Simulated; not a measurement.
# S2Pr2, a composed functional +U: a self-consistent calculation at fixed positions

Program: an electronic-structure code (development build), plane waves with its own PAW datasets. The cell is a known structure type with other elements put in, at an estimated volume. It was generated, and needn't be a real material.

## Input

Lengths are in Å, energies in eV and positions fractional. Keys for the starting density, mixing and convergence are left out.

```yaml
crystal:
  lattice:
    - [2.882862, 2.882862, 5.765724]
    - [5.765724, 2.882862, 2.882862]
    - [2.882862, 5.765724, 2.882862]
  atoms:
    - { symbol: S, position: [0.25, 0.25, 0.25] }
    - { symbol: S, position: [0.75, 0.75, 0.75] }
    - { symbol: Pr, position: [0.0, 0.0, 0.0], spin: 2.0 }
    - { symbol: Pr, position: [0.5, 0.5, 0.5], spin: -2.0 }
kpoints:
  mp_grid: { grid: [5, 5, 5], shift: [0.5, 0.5, 0.5] }
magnetization:
  spin_polarized: true
scf:
  occupations: { method: fermi_dirac }
hamiltonian:
  pseudopotentials: { kind: paw }
  xc: { exchange: r2scan, correlation: pbe }
  hubbard:
    projectors: all-electron-ortho-atomic
    sites: [{ species: Pr, l: f, u_eff: 7.48 }]
basis:
  ecutwfc: 500
```

## Result

- Free energy: -15716.0602 eV per cell, -3929.0150 eV per atom (its zero depends on the PAW datasets)
- Energy extrapolated to zero smearing: -15716.0378 eV per cell
- Valence electrons: 38
- k-points at the start of the run: 63 (the crystal's symmetry wasn't imposed)
- Spin: collinear
- Total spin moment of the cell: about 0.0 μB

Electrons near each atom are the smooth valence density's integral over a sphere (radii in Å: S 1.32, Pr 1.40). The spheres may overlap, only waves up to 11 Å⁻¹ are summed, and the values aren't ionic charges. The spin moments are the program's own, from other spheres that don't overlap.

| Atom | Electrons | Spin moment, μB |
|---|---|---|
| S 1 | 5.52 | 0.00 |
| S 2 | 5.52 | 0.00 |
| Pr 3 | 10.39 | 2.04 |
| Pr 4 | 10.39 | -2.04 |

Long-wave Fourier components of the smooth valence density, as its integral over the cell times exp(-iG·r), in electrons:

| h k l | d, Å | Re | Im |
|---|---|---|---|
| 1 0 1 | 3.329 | 6.44 | 0.00 |
| 1 1 0 | 3.329 | 6.42 | 0.00 |
| 2 2 2 | 3.329 | 6.43 | 0.00 |
| 0 1 1 | 3.329 | 6.42 | 0.00 |
| 1 1 2 | 2.883 | 15.5 | 0.00 |
| 1 2 1 | 2.883 | 15.4 | 0.00 |
| 2 1 1 | 2.883 | 15.5 | 0.00 |
| 2 3 3 | 2.038 | 6.74 | 0.00 |
| 3 2 3 | 2.038 | 6.90 | 0.00 |
| 0 1 -1 | 2.038 | 6.74 | 0.00 |
| 1 0 -1 | 2.038 | 6.80 | 0.00 |
| 3 3 2 | 2.038 | 6.74 | 0.00 |
| 1 -1 0 | 2.038 | 6.74 | 0.00 |
| 0 0 2 | 1.738 | 2.33 | 0.00 |

This state isn't known to be the ground state. An open f shell has many self-consistent states, and a run often ends in a higher one.
